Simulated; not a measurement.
# Na4O4Pt2, PBE: a self-consistent calculation at fixed positions

Program: an electronic-structure code (development build), plane waves with its own PAW datasets. The cell is strained, with displaced atoms. It was generated, and needn't be a real material.

## Input

Lengths are in Å, energies in eV and positions fractional. Keys for the starting density, mixing and convergence are left out.

```yaml
crystal:
  lattice:
    - [0.01459, 6.205581, 0.007008]
    - [4.559458, 0.010724, -0.011327]
    - [2.29522, 1.551371, -4.719679]
  atoms:
    - { symbol: Na, position: [0.153139, 0.303556, 0.367364] }
    - { symbol: Na, position: [0.657301, 0.327867, 0.365552] }
    - { symbol: Na, position: [0.336988, 0.688362, 0.63393] }
    - { symbol: Na, position: [0.828252, 0.68395, 0.631891] }
    - { symbol: O, position: [0.183537, 0.860148, 0.280046] }
    - { symbol: O, position: [0.678584, 0.867126, 0.279759] }
    - { symbol: O, position: [0.309006, 0.132387, 0.718385] }
    - { symbol: O, position: [0.814894, 0.156726, 0.708094] }
    - { symbol: Pt, position: [0.000461, 0.00615, 0.990256] }
    - { symbol: Pt, position: [0.495852, 0.007786, 0.001512] }
kpoints:
  mp_grid: { grid: [3, 5, 4], shift: [0.0, 0.5, 0.0] }
magnetization:
  spin_polarized: false
scf:
  occupations: { method: fermi_dirac }
  lower_state_search: "off"
hamiltonian:
  pseudopotentials: { kind: paw }
  xc: pbe
basis:
  ecutwfc: 420
```

## Result

- Free energy: -33262.1405 eV per cell, -3326.2141 eV per atom (its zero depends on the PAW datasets)
- Energy extrapolated to zero smearing: -33262.1404 eV per cell
- Valence electrons: 96
- k-points at the start of the run: 31
- Spin: not polarised

Electrons near each atom are the smooth valence density's integral over a sphere (radii in Å: Na 1.40, O 0.95, Pt 1.40). The spheres may overlap, only waves up to 11 Å⁻¹ are summed, and the values aren't ionic charges.

| Atom | Electrons |
|---|---|
| Na 1 | 8.54 |
| Na 2 | 8.53 |
| Na 3 | 8.53 |
| Na 4 | 8.52 |
| O 5 | 5.69 |
| O 6 | 5.69 |
| O 7 | 5.72 |
| O 8 | 5.69 |
| Pt 9 | 17.26 |
| Pt 10 | 17.27 |

Long-wave Fourier components of the smooth valence density, as the integral over the cell of the density times exp(-iG·r), in electrons:

| h k l | d, Å | Re | Im |
|---|---|---|---|
| 1 0 0 | 5.899 | -0.17 | -0.25 |
| 0 0 1 | 4.716 | 3.56 | 0.60 |
| 0 1 1 | 4.113 | 27.5 | -0.53 |
| 0 1 0 | 4.097 | 28.3 | -1.40 |
| 1 1 1 | 3.616 | 0.13 | 1.96 |
| 1 -1 0 | 3.595 | 0.11 | -0.98 |
| 1 0 -1 | 3.227 | -0.20 | -1.49 |
| 1 -1 -1 | 3.175 | -0.24 | -0.67 |
| 1 1 0 | 3.174 | 0.39 | -2.75 |
| 2 0 0 | 2.949 | -2.21 | -0.94 |
| 2 0 1 | 2.945 | 1.49 | -0.36 |
| 1 1 2 | 2.639 | 0.06 | 1.74 |
| 1 -1 1 | 2.622 | -0.41 | -0.20 |
| 0 1 2 | 2.594 | 27.8 | -0.14 |

This state isn't known to be the ground state.
